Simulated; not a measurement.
# Pb3La, r2SCAN: a self-consistent calculation at fixed positions

Program: an electronic-structure code (development build), plane waves with its own PAW datasets. The cell is a known structure type with other elements put in, at an estimated volume. It was generated, and needn't be a real material.

## Input

Lengths are in Å, energies in eV and positions fractional. Keys for the starting density, mixing and convergence are left out.

```yaml
crystal:
  lattice:
    - [4.869122, 0.0, 0.0]
    - [0.0, 4.869122, 0.0]
    - [0.0, 0.0, 4.869122]
  atoms:
    - { symbol: Pb, position: [0.0, 0.5, 0.5] }
    - { symbol: Pb, position: [0.5, 0.0, 0.5] }
    - { symbol: Pb, position: [0.5, 0.5, 0.0] }
    - { symbol: La, position: [0.0, 0.0, 0.0] }
kpoints:
  mp_grid: { grid: [4, 4, 4], shift: [0.5, 0.5, 0.5] }
magnetization:
  spin_polarized: false
scf:
  occupations: { method: fermi_dirac }
  lower_state_search: "off"
hamiltonian:
  pseudopotentials: { kind: paw }
  xc: r2scan
basis:
  ecutwfc: 500
```

## Result

- Free energy: -42029.5132 eV per cell, -10507.3783 eV per atom (its zero depends on the PAW datasets)
- Energy extrapolated to zero smearing: -42029.4791 eV per cell
- Valence electrons: 53
- k-points at the start of the run: 4
- Spin: not polarised

Electrons near each atom are the smooth valence density's integral over a sphere (radii in Å: Pb 1.40, La 1.40). The spheres may overlap, only waves up to 11 Å⁻¹ are summed, and the values aren't ionic charges.

| Atom | Electrons |
|---|---|
| Pb 1 | 12.09 |
| Pb 2 | 12.09 |
| Pb 3 | 12.09 |
| La 4 | 8.22 |

Long-wave Fourier components of the smooth valence density, as its integral over the cell times exp(-iG·r), in electrons:

| h k l | d, Å | Re | Im |
|---|---|---|---|
| 0 0 1 | 4.869 | -3.62 | 0.00 |
| 0 1 0 | 4.869 | -3.62 | 0.00 |
| 1 0 0 | 4.869 | -3.62 | 0.00 |
| 0 1 1 | 3.443 | -3.73 | 0.00 |
| 0 1 -1 | 3.443 | -3.73 | 0.00 |
| 1 0 1 | 3.443 | -3.73 | 0.00 |
| 1 0 -1 | 3.443 | -3.73 | 0.00 |
| 1 1 0 | 3.443 | -3.73 | 0.00 |
| 1 -1 0 | 3.443 | -3.73 | 0.00 |
| 1 1 1 | 2.811 | 24.4 | 0.00 |
| 1 1 -1 | 2.811 | 24.4 | 0.00 |
| 1 -1 1 | 2.811 | 24.4 | 0.00 |
| 1 -1 -1 | 2.811 | 24.4 | 0.00 |
| 0 0 2 | 2.435 | 19.9 | 0.00 |

This state isn't known to be the ground state.
